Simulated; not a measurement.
# O2C2N4H8, r2SCAN: a self-consistent calculation at fixed positions

Program: an electronic-structure code (development build), plane waves with its own PAW datasets. The cell is strained, with displaced atoms. It was generated, and needn't be a real material.

## Input

Lengths are in Å, energies in eV and positions fractional. Keys for the starting density, mixing and convergence are left out.

```yaml
crystal:
  lattice:
    - [5.417418, 0.099536, 0.043077]
    - [0.099536, 5.514155, -0.077982]
    - [0.036306, -0.065725, 4.654616]
  atoms:
    - { symbol: O, position: [0.504688, 0.994213, 0.403281] }
    - { symbol: O, position: [0.998354, 0.491777, 0.602992] }
    - { symbol: C, position: [0.502406, 0.001638, 0.679837] }
    - { symbol: C, position: [0.001621, 0.514863, 0.31021] }
    - { symbol: "N", position: [0.64206, 0.854627, 0.814334] }
    - { symbol: "N", position: [0.870571, 0.353879, 0.181122] }
    - { symbol: "N", position: [0.356644, 0.147069, 0.832002] }
    - { symbol: "N", position: [0.147718, 0.650728, 0.165089] }
    - { symbol: H, position: [0.777381, 0.729536, 0.720805] }
    - { symbol: H, position: [0.719072, 0.238843, 0.27153] }
    - { symbol: H, position: [0.228789, 0.27022, 0.73719] }
    - { symbol: H, position: [0.263619, 0.758451, 0.268814] }
    - { symbol: H, position: [0.606501, 0.901523, 0.062071] }
    - { symbol: H, position: [0.890037, 0.394877, 0.900837] }
    - { symbol: H, position: [0.396083, 0.105643, 0.065472] }
    - { symbol: H, position: [0.095355, 0.603968, 0.91095] }
kpoints:
  mp_grid: { grid: [4, 3, 4], shift: [0.0, 0.0, 0.0] }
magnetization:
  spin_polarized: false
scf:
  occupations: { method: gaussian, width: 0.02 }
  lower_state_search: "off"
hamiltonian:
  pseudopotentials: { kind: paw }
  xc: r2scan
basis:
  ecutwfc: 500
```

## Result

- Free energy: -3306.5822 eV per cell, -206.6614 eV per atom (its zero depends on the PAW datasets)
- Energy extrapolated to zero smearing: -3306.5822 eV per cell
- Valence electrons: 48
- k-points at the start of the run: 26
- Spin: not polarised

Electrons near each atom are the smooth valence density's integral over a sphere (radii in Å: O 0.95, C 1.06, N 1.02, H 0.66). The spheres may overlap, only waves up to 11 Å⁻¹ are summed, and the values aren't ionic charges.

| Atom | Electrons |
|---|---|
| O 1 | 5.99 |
| O 2 | 5.88 |
| C 3 | 5.86 |
| C 4 | 5.44 |
| N 5 | 5.61 |
| N 6 | 5.40 |
| N 7 | 5.60 |
| N 8 | 5.55 |
| H 9 | 0.85 |
| H 10 | 0.73 |
| H 11 | 0.85 |
| H 12 | 0.96 |
| H 13 | 0.71 |
| H 14 | 0.58 |
| H 15 | 0.76 |
| H 16 | 0.64 |

Long-wave Fourier components of the smooth valence density, as its integral over the cell times exp(-iG·r), in electrons:

| h k l | d, Å | Re | Im |
|---|---|---|---|
| 0 1 0 | 5.510 | 0.09 | 0.18 |
| 1 0 0 | 5.414 | 0.17 | -0.07 |
| 0 0 1 | 4.653 | -0.91 | 0.44 |
| 1 1 0 | 3.935 | -23.3 | -0.04 |
| 1 -1 0 | 3.793 | -22.6 | 0.58 |
| 0 1 -1 | 3.606 | -0.53 | -5.96 |
| 1 0 1 | 3.558 | 0.02 | -7.11 |
| 0 1 1 | 3.506 | 0.08 | 5.67 |
| 1 0 -1 | 3.500 | 0.64 | 5.21 |
| 1 1 -1 | 3.017 | 5.33 | 9.94 |
| 1 1 1 | 2.992 | 5.55 | -9.02 |
| 1 -1 1 | 2.986 | 5.31 | 8.44 |
| 1 -1 -1 | 2.896 | 5.27 | -9.33 |
| 0 2 0 | 2.755 | 7.20 | 0.38 |

This state isn't known to be the ground state.
